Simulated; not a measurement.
# La2Se6Yb2, PBE: a self-consistent calculation at fixed positions

Program: an electronic-structure code (development build), plane waves with its own PAW datasets. The cell is a crystal's, with a point defect. It was generated, and needn't be a real material.

## Input

Lengths are in Å, energies in eV and positions fractional. Keys for the starting density, mixing and convergence are left out.

```yaml
crystal:
  lattice:
    - [4.112637, 0.000105, -0.027358]
    - [2.056148, -6.645137, -0.006949]
    - [0.066899, 0.01021, -9.83368]
  atoms:
    - { symbol: La, position: [0.746451, 0.507586, 0.742643] }
    - { symbol: La, position: [0.221202, 0.512568, 0.260804] }
    - { symbol: Se, position: [0.105423, 0.845121, 0.744921] }
    - { symbol: Se, position: [0.937551, 0.159888, 0.249095] }
    - { symbol: Yb, position: [0.9486, 0.008799, 0.005017] }
    - { symbol: Se, position: [0.967682, 0.013988, 0.5025] }
    - { symbol: Se, position: [0.308452, 0.297155, 0.933516] }
    - { symbol: Se, position: [0.670925, 0.729384, 0.42825] }
    - { symbol: Se, position: [0.659678, 0.695644, 0.071454] }
    - { symbol: Yb, position: [0.33271, 0.283439, 0.55009] }
kpoints:
  mp_grid: { grid: [5, 3, 2], shift: [0.0, 0.5, 0.5] }
magnetization:
  spin_polarized: false
scf:
  occupations: { method: fermi_dirac }
  lower_state_search: "off"
hamiltonian:
  pseudopotentials: { kind: paw }
  xc: pbe
basis:
  ecutwfc: 420
```

## Result

- Free energy: -72916.1654 eV per cell, -7291.6165 eV per atom (its zero depends on the PAW datasets)
- Energy extrapolated to zero smearing: -72916.0557 eV per cell
- Valence electrons: 166
- k-points at the start of the run: 15
- Spin: not polarised

Electrons near each atom are the smooth valence density's integral over a sphere (radii in Å: La 1.40, Se 1.40, Yb 1.40). The spheres may overlap, only waves up to 11 Å⁻¹ are summed, and the values aren't ionic charges.

| Atom | Electrons |
|---|---|
| La 1 | 8.22 |
| La 2 | 8.23 |
| Se 3 | 15.03 |
| Se 4 | 15.07 |
| Yb 5 | 22.06 |
| Se 6 | 15.01 |
| Se 7 | 15.05 |
| Se 8 | 15.01 |
| Se 9 | 15.05 |
| Yb 10 | 22.15 |

Long-wave Fourier components of the smooth valence density, as its integral over the cell times exp(-iG·r), in electrons:

| h k l | d, Å | Re | Im |
|---|---|---|---|
| 0 0 1 | 9.833 | -1.61 | -0.56 |
| 0 1 0 | 6.645 | 19.6 | -8.46 |
| 0 1 -1 | 5.511 | 4.97 | 6.26 |
| 0 1 1 | 5.501 | 5.62 | 5.78 |
| 0 0 2 | 4.917 | 34.9 | -4.15 |
| 0 1 -2 | 3.956 | 21.4 | -9.63 |
| 0 1 2 | 3.949 | 17.6 | -11.2 |
| 1 0 0 | 3.929 | 25.9 | -0.54 |
| 1 1 0 | 3.929 | 10.1 | 5.73 |
| 1 0 1 | 3.665 | 29.5 | 5.60 |
| 1 1 1 | 3.664 | -2.84 | -2.49 |
| 1 1 -1 | 3.633 | 25.6 | -4.81 |
| 1 0 -1 | 3.631 | -11.7 | 10.1 |
| 0 2 0 | 3.323 | -17.0 | -1.79 |

This state isn't known to be the ground state.
